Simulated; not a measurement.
# YAg, PBE: a self-consistent calculation at fixed positions

Program: an electronic-structure code (development build), plane waves with its own PAW datasets. The cell is a known structure type with other elements put in, at an estimated volume. It was generated, and needn't be a real material.

## Input

Lengths are in Å, energies in eV and positions fractional. Keys for the starting density, mixing and convergence are left out.

```yaml
crystal:
  lattice:
    - [3.630508, 0.0, 0.0]
    - [0.0, 3.630508, 0.0]
    - [0.0, 0.0, 3.630508]
  atoms:
    - { symbol: "Y", position: [0.5, 0.5, 0.5] }
    - { symbol: Ag, position: [0.0, 0.0, 0.0] }
kpoints:
  mp_grid: { grid: [5, 5, 5], shift: [0.0, 0.0, 0.0] }
magnetization:
  spin_polarized: false
scf:
  occupations: { method: gaussian, width: 0.0327 }
  lower_state_search: "off"
hamiltonian:
  pseudopotentials: { kind: paw }
  xc: pbe
basis:
  ecutwfc: 420
```

## Result

- Free energy: -11439.9601 eV per cell, -5719.9800 eV per atom (its zero depends on the PAW datasets)
- Energy extrapolated to zero smearing: -11439.9588 eV per cell
- Valence electrons: 30
- k-points at the start of the run: 10
- Spin: not polarised

Electrons near each atom are the smooth valence density's integral over a sphere (radii in Å: Y 1.40, Ag 1.40). The spheres may overlap, only waves up to 11 Å⁻¹ are summed, and the values aren't ionic charges.

| Atom | Electrons |
|---|---|
| Y 1 | 8.81 |
| Ag 2 | 18.12 |

Long-wave Fourier components of the smooth valence density, as its integral over the cell times exp(-iG·r), in electrons:

| h k l | d, Å | Re | Im |
|---|---|---|---|
| 0 0 1 | 3.631 | 7.96 | 0.00 |
| 0 1 0 | 3.631 | 7.96 | 0.00 |
| 1 0 0 | 3.631 | 7.96 | 0.00 |
| 0 1 1 | 2.567 | 15.3 | 0.00 |
| 0 1 -1 | 2.567 | 15.3 | 0.00 |
| 1 0 1 | 2.567 | 15.3 | 0.00 |
| 1 0 -1 | 2.567 | 15.3 | 0.00 |
| 1 1 0 | 2.567 | 15.3 | 0.00 |
| 1 -1 0 | 2.567 | 15.3 | 0.00 |
| 1 1 1 | 2.096 | 5.58 | 0.00 |
| 1 1 -1 | 2.096 | 5.58 | 0.00 |
| 1 -1 1 | 2.096 | 5.58 | 0.00 |
| 1 -1 -1 | 2.096 | 5.58 | 0.00 |
| 0 0 2 | 1.815 | 9.46 | 0.00 |

This state isn't known to be the ground state.
